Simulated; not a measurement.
# W2Ge4, a composed functional: a self-consistent calculation at fixed positions

Program: an electronic-structure code (development build), plane waves with its own PAW datasets. The cell is a known structure type with other elements put in, at an estimated volume. It was generated, and needn't be a real material.

## Input

Lengths are in Å, energies in eV and positions fractional. Keys for the starting density, mixing and convergence are left out.

```yaml
crystal:
  lattice:
    - [0.0, 2.533555, 4.328703]
    - [0.0, -2.533555, 4.328703]
    - [4.464699, 2.533555, 0.0]
  atoms:
    - { symbol: W, position: [0.0, 0.0, 0.0] }
    - { symbol: W, position: [0.25, 0.25, 0.5] }
    - { symbol: Ge, position: [0.667, 0.333, 0.666] }
    - { symbol: Ge, position: [0.333, 0.667, 0.334] }
    - { symbol: Ge, position: [0.583, 0.917, 0.834] }
    - { symbol: Ge, position: [0.917, 0.583, 0.166] }
kpoints:
  mp_grid: { grid: [5, 5, 4], shift: [0.0, 0.0, 0.0] }
magnetization:
  spin_polarized: false
scf:
  occupations: { method: fermi_dirac }
  lower_state_search: "off"
hamiltonian:
  pseudopotentials: { kind: paw }
  xc: { exchange: { pbe: 0.77, rpbe: 0.23 }, correlation: pbesol }
basis:
  ecutwfc: 420
```

## Result

- Free energy: -38011.7708 eV per cell, -6335.2951 eV per atom (its zero depends on the PAW datasets)
- Energy extrapolated to zero smearing: -38011.7403 eV per cell
- Valence electrons: 84
- k-points at the start of the run: 33
- Spin: not polarised

Electrons near each atom are the smooth valence density's integral over a sphere (radii in Å: W 1.40, Ge 1.40). The spheres may overlap, only waves up to 11 Å⁻¹ are summed, and the values aren't ionic charges.

| Atom | Electrons |
|---|---|
| W 1 | 12.40 |
| W 2 | 12.40 |
| Ge 3 | 13.15 |
| Ge 4 | 13.15 |
| Ge 5 | 13.15 |
| Ge 6 | 13.15 |

Long-wave Fourier components of the smooth valence density, as its integral over the cell times exp(-iG·r), in electrons:

| h k l | d, Å | Re | Im |
|---|---|---|---|
| 0 1 0 | 3.927 | -1.51 | 1.51 |
| 0 1 -1 | 3.927 | -1.51 | -1.51 |
| 1 0 0 | 3.927 | -1.51 | 1.51 |
| 1 0 1 | 3.927 | -1.51 | -1.51 |
| 1 1 1 | 3.108 | -4.56 | 0.00 |
| 1 1 -1 | 3.108 | -4.56 | 0.00 |
| 0 1 1 | 2.461 | 22.7 | 22.7 |
| 0 1 -2 | 2.461 | 22.7 | -22.7 |
| 1 0 2 | 2.461 | 22.7 | -22.7 |
| 1 0 -1 | 2.461 | 22.7 | 22.7 |
| 1 2 0 | 2.414 | -2.96 | -2.96 |
| 1 2 -1 | 2.414 | -2.96 | 2.96 |
| 2 1 0 | 2.414 | -2.96 | -2.96 |
| 2 1 1 | 2.414 | -2.96 | 2.96 |

This state isn't known to be the ground state.
